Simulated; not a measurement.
# PbAu2B2, r2SCAN: a self-consistent calculation at fixed positions

Program: an electronic-structure code (development build), plane waves with its own PAW datasets. The cell is a known structure type with other elements put in, at an estimated volume. It was generated, and needn't be a real material.

## Input

Lengths are in Å, energies in eV and positions fractional. Keys for the starting density, mixing and convergence are left out.

```yaml
crystal:
  lattice:
    - [0.0, 4.048282, 0.0]
    - [4.048282, 0.0, 0.0]
    - [2.024141, 2.024141, -4.854415]
  atoms:
    - { symbol: Pb, position: [0.0, 0.0, 0.0] }
    - { symbol: Au, position: [0.75, 0.25, 0.5] }
    - { symbol: Au, position: [0.25, 0.75, 0.5] }
    - { symbol: B, position: [0.3312, 0.3312, 0.3376] }
    - { symbol: B, position: [0.6688, 0.6688, 0.6624] }
kpoints:
  mp_grid: { grid: [5, 5, 4], shift: [0.0, 0.0, 0.5] }
magnetization:
  spin_polarized: false
scf:
  occupations: { method: fermi_dirac }
  lower_state_search: "off"
hamiltonian:
  pseudopotentials: { kind: paw }
  xc: r2scan
basis:
  ecutwfc: 500
```

## Result

- Free energy: -38556.2011 eV per cell, -7711.2402 eV per atom (its zero depends on the PAW datasets)
- Energy extrapolated to zero smearing: -38556.1670 eV per cell
- Valence electrons: 58
- k-points at the start of the run: 30
- Spin: not polarised

Electrons near each atom are the smooth valence density's integral over a sphere (radii in Å: Pb 1.40, Au 1.40, B 1.15). The spheres may overlap, only waves up to 11 Å⁻¹ are summed, and the values aren't ionic charges.

| Atom | Electrons |
|---|---|
| Pb 1 | 11.93 |
| Au 2 | 18.34 |
| Au 3 | 18.34 |
| B 4 | 2.84 |
| B 5 | 2.84 |

Long-wave Fourier components of the smooth valence density, as its integral over the cell times exp(-iG·r), in electrons:

| h k l | d, Å | Re | Im |
|---|---|---|---|
| 0 0 1 | 4.854 | -22.7 | 0.00 |
| 0 1 0 | 3.736 | 7.27 | 0.00 |
| 0 1 1 | 3.736 | 7.26 | 0.00 |
| 1 0 0 | 3.736 | 7.27 | 0.00 |
| 1 0 1 | 3.736 | 7.26 | 0.00 |
| 1 1 1 | 2.863 | -12.9 | 0.00 |
| 1 -1 0 | 2.863 | -12.9 | 0.00 |
| 0 1 2 | 2.528 | 7.97 | 0.00 |
| 0 1 -1 | 2.528 | 7.98 | 0.00 |
| 1 0 2 | 2.528 | 7.97 | 0.00 |
| 1 0 -1 | 2.528 | 7.98 | 0.00 |
| 1 1 0 | 2.466 | 24.1 | 0.00 |
| 1 1 2 | 2.466 | 24.1 | 0.00 |
| 1 -1 1 | 2.466 | 24.1 | 0.00 |

This state isn't known to be the ground state.
